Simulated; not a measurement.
# Tl4As4S8, PBEsol: a self-consistent calculation at fixed positions

Program: an electronic-structure code (development build), plane waves with its own PAW datasets. The cell is a known structure type with other elements put in, at an estimated volume. It was generated, and needn't be a real material.

## Input

Lengths are in Å, energies in eV and positions fractional. Keys for the starting density, mixing and convergence are left out.

```yaml
crystal:
  lattice:
    - [6.033535, 0.0, 0.0]
    - [-1.417068, 6.036964, 0.0]
    - [-1.702052, -2.755571, 11.206372]
  atoms:
    - { symbol: Tl, position: [0.5616, 0.3084, 0.6619] }
    - { symbol: Tl, position: [0.4384, 0.6916, 0.3381] }
    - { symbol: Tl, position: [0.1056, 0.2846, 0.918] }
    - { symbol: Tl, position: [0.8944, 0.7154, 0.082] }
    - { symbol: As, position: [0.5961, 0.2163, 0.1583] }
    - { symbol: As, position: [0.4039, 0.7837, 0.8417] }
    - { symbol: As, position: [0.0359, 0.2156, 0.407] }
    - { symbol: As, position: [0.9641, 0.7844, 0.593] }
    - { symbol: S, position: [0.412, 0.82, 0.0956] }
    - { symbol: S, position: [0.588, 0.18, 0.9044] }
    - { symbol: S, position: [0.001, 0.222, 0.1769] }
    - { symbol: S, position: [0.999, 0.778, 0.8231] }
    - { symbol: S, position: [0.632, 0.221, 0.3806] }
    - { symbol: S, position: [0.368, 0.779, 0.6194] }
    - { symbol: S, position: [0.985, 0.811, 0.3603] }
    - { symbol: S, position: [0.015, 0.189, 0.6397] }
kpoints:
  mp_grid: { grid: [3, 3, 2], shift: [0.5, 0.5, 0.0] }
magnetization:
  spin_polarized: false
scf:
  occupations: { method: fermi_dirac, width: 0.0365 }
  lower_state_search: "off"
hamiltonian:
  pseudopotentials: { kind: paw }
  xc: pbesol
basis:
  ecutwfc: 420
```

## Result

- Free energy: -71516.9686 eV per cell, -4469.8105 eV per atom (its zero depends on the PAW datasets)
- Energy extrapolated to zero smearing: -71516.9686 eV per cell
- Valence electrons: 160
- k-points at the start of the run: 10
- Spin: not polarised

Electrons near each atom are the smooth valence density's integral over a sphere (radii in Å: Tl 1.40, As 1.40, S 1.32). The spheres may overlap, only waves up to 11 Å⁻¹ are summed, and the values aren't ionic charges.

| Atom | Electrons |
|---|---|
| Tl 1 | 11.15 |
| Tl 2 | 11.15 |
| Tl 3 | 11.16 |
| Tl 4 | 11.16 |
| As 5 | 13.77 |
| As 6 | 13.77 |
| As 7 | 13.72 |
| As 8 | 13.72 |
| S 9 | 5.17 |
| S 10 | 5.17 |
| S 11 | 5.16 |
| S 12 | 5.16 |
| S 13 | 5.16 |
| S 14 | 5.16 |
| S 15 | 5.15 |
| S 16 | 5.15 |

Long-wave Fourier components of the smooth valence density, as the integral over the cell of the density times exp(-iG·r), in electrons:

| h k l | d, Å | Re | Im |
|---|---|---|---|
| 0 0 1 | 11.206 | -1.03 | 0.00 |
| 0 1 0 | 5.862 | 10.0 | 0.00 |
| 0 1 -1 | 5.794 | 10.4 | 0.00 |
| 1 0 0 | 5.755 | 5.49 | 0.00 |
| 0 0 2 | 5.603 | -2.37 | 0.00 |
| 1 0 -1 | 5.594 | -23.2 | 0.00 |
| 1 -1 0 | 4.791 | -8.45 | 0.00 |
| 0 1 1 | 4.750 | -12.4 | 0.00 |
| 1 0 1 | 4.748 | -0.94 | 0.00 |
| 0 1 -2 | 4.642 | -0.45 | 0.00 |
| 1 0 -2 | 4.488 | 0.38 | 0.00 |
| 1 -1 1 | 4.452 | -6.25 | 0.00 |
| 1 -1 -1 | 4.360 | -20.2 | 0.00 |
| 1 1 -1 | 3.793 | -14.5 | 0.00 |

This state isn't known to be the ground state.
